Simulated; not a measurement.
# Si2HoPt2, PBE +U with spin-orbit coupling: a self-consistent calculation at fixed positions

Program: an electronic-structure code (development build), plane waves with its own PAW datasets. The cell is a known structure type with other elements put in, at an estimated volume. It was generated, and needn't be a real material.

## Input

Lengths are in Å, energies in eV and positions fractional. Keys for the starting density, mixing and convergence are left out.

```yaml
crystal:
  lattice:
    - [0.0, 4.167376, 0.0]
    - [4.167376, 0.0, 0.0]
    - [2.083688, 2.083688, -5.056933]
  atoms:
    - { symbol: Si, position: [0.37, 0.37, 0.26] }
    - { symbol: Si, position: [0.63, 0.63, 0.74] }
    - { symbol: Ho, position: [0.0, 0.0, 0.0], spin: 4, spin_axis: [0.0, 1.0, 0.0] }
    - { symbol: Pt, position: [0.75, 0.25, 0.5] }
    - { symbol: Pt, position: [0.25, 0.75, 0.5] }
kpoints:
  mp_grid: { grid: [5, 5, 4], shift: [0.0, 0.0, 0.0] }
magnetization:
  noncollinear: true
  spin_orbit: true
scf:
  occupations: { method: fermi_dirac }
hamiltonian:
  pseudopotentials: { kind: paw_fr }
  xc: pbe
  hubbard:
    projectors: all-electron-ortho-atomic
    sites: [{ species: Ho, l: f, u_eff: 4.1 }]
basis:
  ecutwfc: 420
```

## Result

- Free energy: -37723.4329 eV per cell, -7544.6866 eV per atom (its zero depends on the PAW datasets)
- Energy extrapolated to zero smearing: -37723.3681 eV per cell
- Valence electrons: 65
- k-points at the start of the run: 51
- Spin: spinor wavefunctions
- Total spin moment of the cell: about (0.2, 3.6, 0.3) μB

Electrons near each atom are the smooth valence density's integral over a sphere (radii in Å: Si 1.40, Ho 1.40, Pt 1.40). The spheres may overlap, only waves up to 11 Å⁻¹ are summed, and the values aren't ionic charges. The spin moments are the program's own, under a smooth weight round each atom that overlaps its neighbours', so an atom can show some of a neighbour's spin and they needn't add up to the total.

| Atom | Electrons | Spin moment (x, y, z), μB |
|---|---|---|
| Si 1 | 3.83 | 0.00, 0.00, 0.00 |
| Si 2 | 3.83 | 0.00, 0.00, 0.00 |
| Ho 3 | 18.73 | 0.23, 3.47, 0.27 |
| Pt 4 | 17.29 | 0.00, 0.01, 0.00 |
| Pt 5 | 17.29 | 0.00, 0.01, 0.00 |

Eigenvalues of the Hubbard occupation matrices (spin and orbital together):

- Ho 3 4f: 0.00 0.01 0.01 0.20 1.00 1.00 1.00 1.00 1.00 1.00 1.00 1.00 1.00 1.00

Long-wave Fourier components of the smooth valence density, as its integral over the cell times exp(-iG·r), in electrons:

| h k l | d, Å | Re | Im |
|---|---|---|---|
| 0 0 1 | 5.057 | -12.7 | 0.00 |
| 0 1 0 | 3.853 | 13.0 | 0.00 |
| 0 1 1 | 3.853 | 13.0 | 0.00 |
| 1 0 0 | 3.853 | 13.0 | 0.00 |
| 1 0 1 | 3.853 | 13.0 | 0.00 |
| 1 1 1 | 2.947 | -6.14 | 0.00 |
| 1 -1 0 | 2.947 | -6.14 | 0.00 |
| 0 1 2 | 2.621 | 13.1 | 0.00 |
| 0 1 -1 | 2.621 | 13.1 | 0.00 |
| 1 0 2 | 2.621 | 13.1 | 0.00 |
| 1 0 -1 | 2.621 | 13.1 | 0.00 |
| 1 1 0 | 2.546 | 29.9 | 0.00 |
| 1 1 2 | 2.546 | 29.9 | 0.00 |
| 1 -1 1 | 2.546 | 29.9 | 0.00 |

This state isn't known to be the ground state. An open f shell has many self-consistent states, and a run often ends in a higher one.
